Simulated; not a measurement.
# Ga3Na, a composed functional: a self-consistent calculation at fixed positions

Program: an electronic-structure code (development build), plane waves with its own PAW datasets. The cell is a crystal's, with a point defect. It was generated, and needn't be a real material.

## Input

Lengths are in Å, energies in eV and positions fractional. Keys for the starting density, mixing and convergence are left out.

```yaml
crystal:
  lattice:
    - [0.048646, 4.057767, -0.008555]
    - [4.153501, 0.048646, 0.019189]
    - [2.075507, 2.064604, -5.647877]
  atoms:
    - { symbol: Ga, position: [0.731498, 0.263764, 0.518757] }
    - { symbol: Na, position: [0.996594, 0.992883, 0.009161] }
    - { symbol: Ga, position: [0.366591, 0.371952, 0.238957] }
    - { symbol: Ga, position: [0.621291, 0.616036, 0.78758] }
kpoints:
  mp_grid: { grid: [5, 5, 3], shift: [0.5, 0.0, 0.5] }
magnetization:
  spin_polarized: false
scf:
  occupations: { method: methfessel_paxton, width: 0.0777 }
  lower_state_search: "off"
hamiltonian:
  pseudopotentials: { kind: paw }
  xc: { exchange: r2scan, correlation: pbe }
basis:
  ecutwfc: 500
```

## Result

- Free energy: -12857.1559 eV per cell, -3214.2890 eV per atom (its zero depends on the PAW datasets)
- Energy extrapolated to zero smearing: -12857.1559 eV per cell
- Valence electrons: 48
- k-points at the start of the run: 38
- Spin: not polarised

Electrons near each atom are the smooth valence density's integral over a sphere (radii in Å: Ga 1.40, Na 1.40). The spheres may overlap, only waves up to 11 Å⁻¹ are summed, and the values aren't ionic charges.

| Atom | Electrons |
|---|---|
| Ga 1 | 11.98 |
| Na 2 | 8.29 |
| Ga 3 | 11.93 |
| Ga 4 | 11.93 |

Long-wave Fourier components of the smooth valence density, as its integral over the cell times exp(-iG·r), in electrons:

| h k l | d, Å | Re | Im |
|---|---|---|---|
| 0 0 1 | 5.653 | 0.00 | 0.62 |
| 0 1 0 | 3.910 | -8.45 | -10.5 |
| 0 1 1 | 3.886 | -6.97 | 10.7 |
| 1 0 1 | 3.824 | -9.40 | -9.73 |
| 1 0 0 | 3.813 | -8.14 | 9.76 |
| 1 1 1 | 2.937 | 15.4 | 0.72 |
| 1 -1 0 | 2.868 | 15.5 | -1.93 |
| 0 0 2 | 2.826 | -1.35 | -0.03 |
| 0 1 -1 | 2.804 | 16.1 | 10.5 |
| 0 1 2 | 2.778 | 11.9 | -9.59 |
| 1 0 2 | 2.767 | 15.1 | 6.88 |
| 1 0 -1 | 2.755 | 18.7 | -6.49 |
| 1 1 0 | 2.610 | 14.7 | 0.64 |
| 1 1 2 | 2.603 | 19.3 | -2.46 |

This state isn't known to be the ground state.
